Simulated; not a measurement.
# AgHf2Tl, PBE: a self-consistent calculation at fixed positions

Program: an electronic-structure code (development build), plane waves with its own PAW datasets. The cell is a known structure type with other elements put in, at an estimated volume. It was generated, and needn't be a real material.

## Input

Lengths are in Å, energies in eV and positions fractional. Keys for the starting density, mixing and convergence are left out.

```yaml
crystal:
  lattice:
    - [1.113681, -3.845856, 0.0]
    - [1.113681, -1.761678, -3.41864]
    - [7.19722, 0.0, 0.0]
  atoms:
    - { symbol: Ag, position: [0.5, 0.5, 0.5] }
    - { symbol: Hf, position: [0.75, 0.75, 0.75] }
    - { symbol: Hf, position: [0.25, 0.25, 0.25] }
    - { symbol: Tl, position: [0.0, 0.0, 0.0] }
kpoints:
  mp_grid: { grid: [5, 5, 3], shift: [0.5, 0.5, 0.0] }
magnetization:
  spin_polarized: false
scf:
  occupations: { method: cold, width: 0.0263 }
  lower_state_search: "off"
hamiltonian:
  pseudopotentials: { kind: paw }
  xc: pbe
basis:
  ecutwfc: 420
```

## Result

- Free energy: -50475.1436 eV per cell, -12618.7859 eV per atom (its zero depends on the PAW datasets)
- Energy extrapolated to zero smearing: -50475.1430 eV per cell
- Valence electrons: 84
- k-points at the start of the run: 24
- Spin: not polarised

Electrons near each atom are the smooth valence density's integral over a sphere (radii in Å: Ag 1.40, Hf 1.40, Tl 1.40). The spheres may overlap, only waves up to 11 Å⁻¹ are summed, and the values aren't ionic charges.

| Atom | Electrons |
|---|---|
| Ag 1 | 18.24 |
| Hf 2 | 23.78 |
| Hf 3 | 23.78 |
| Tl 4 | 11.68 |

Long-wave Fourier components of the smooth valence density, as its integral over the cell times exp(-iG·r), in electrons:

| h k l | d, Å | Re | Im |
|---|---|---|---|
| 0 0 1 | 6.816 | -6.05 | 0.00 |
| 0 1 0 | 3.419 | -5.87 | 0.00 |
| 1 0 0 | 3.419 | -5.87 | 0.00 |
| 1 1 1 | 3.419 | -5.84 | 0.00 |
| 0 0 2 | 3.408 | -15.8 | 0.00 |
| 0 1 1 | 3.284 | -15.6 | 0.00 |
| 1 0 1 | 3.284 | -15.6 | 0.00 |
| 1 1 0 | 3.284 | -15.6 | 0.00 |
| 1 1 2 | 2.870 | 52.1 | 0.00 |
| 0 1 -1 | 2.870 | 52.2 | 0.00 |
| 1 0 -1 | 2.870 | 52.2 | 0.00 |
| 0 1 2 | 2.645 | -5.48 | 0.00 |
| 1 0 2 | 2.645 | -5.48 | 0.00 |
| 1 1 -1 | 2.645 | -5.46 | 0.00 |

This state isn't known to be the ground state.
